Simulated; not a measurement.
# V6Bi2, PBE: a self-consistent calculation at fixed positions

Program: an electronic-structure code (development build), plane waves with its own PAW datasets. The cell is a known structure type with other elements put in, then strained and with its atoms displaced. It was generated, and needn't be a real material.

## Input

Lengths are in Å, energies in eV and positions fractional. Keys for the starting density, mixing and convergence are left out.

```yaml
crystal:
  lattice:
    - [5.220937, 0.000693, 0.000933]
    - [0.000693, 5.220773, 0.000298]
    - [0.000933, 0.000298, 5.22098]
  atoms:
    - { symbol: V, position: [0.234271, 0.972837, 0.535222] }
    - { symbol: V, position: [0.495465, 0.731294, 0.017039] }
    - { symbol: V, position: [0.748911, 0.989033, 0.47485] }
    - { symbol: V, position: [0.484312, 0.233479, 0.990383] }
    - { symbol: V, position: [0.999391, 0.473065, 0.759097] }
    - { symbol: V, position: [0.03356, 0.507865, 0.251867] }
    - { symbol: Bi, position: [0.990742, 0.994639, 0.02058] }
    - { symbol: Bi, position: [0.508209, 0.510205, 0.501077] }
kpoints:
  mp_grid: { grid: [4, 4, 4], shift: [0.5, 0.5, 0.5] }
magnetization:
  spin_polarized: false
scf:
  occupations: { method: fermi_dirac }
  lower_state_search: "off"
hamiltonian:
  pseudopotentials: { kind: paw }
  xc: pbe
basis:
  ecutwfc: 420
```

## Result

- Free energy: -42265.2132 eV per cell, -5283.1516 eV per atom (its zero depends on the PAW datasets)
- Energy extrapolated to zero smearing: -42265.0960 eV per cell
- Valence electrons: 108
- k-points at the start of the run: 32
- Spin: not polarised

Electrons near each atom are the smooth valence density's integral over a sphere (radii in Å: V 1.40, Bi 1.40). The spheres may overlap, only waves up to 11 Å⁻¹ are summed, and the values aren't ionic charges.

| Atom | Electrons |
|---|---|
| V 1 | 12.07 |
| V 2 | 12.10 |
| V 3 | 12.10 |
| V 4 | 12.05 |
| V 5 | 12.05 |
| V 6 | 12.10 |
| Bi 7 | 13.11 |
| Bi 8 | 13.09 |

Long-wave Fourier components of the smooth valence density, as its integral over the cell times exp(-iG·r), in electrons:

| h k l | d, Å | Re | Im |
|---|---|---|---|
| 0 0 1 | 5.221 | 0.73 | -1.29 |
| 1 0 0 | 5.221 | 0.83 | -2.34 |
| 0 1 0 | 5.221 | -0.15 | 2.47 |
| 1 0 1 | 3.692 | 1.27 | -1.74 |
| 1 1 0 | 3.692 | 1.70 | 0.84 |
| 0 1 1 | 3.692 | 3.34 | -3.10 |
| 0 1 -1 | 3.692 | -3.61 | -2.28 |
| 1 -1 0 | 3.691 | 1.00 | 3.47 |
| 1 0 -1 | 3.691 | -2.06 | -0.87 |
| 1 1 1 | 3.015 | 2.96 | 0.35 |
| 1 -1 1 | 3.014 | 4.87 | -1.25 |
| 1 1 -1 | 3.014 | -7.90 | 1.87 |
| 1 -1 -1 | 3.014 | -4.26 | 1.25 |
| 0 0 2 | 2.611 | 26.9 | -2.34 |

This state isn't known to be the ground state.
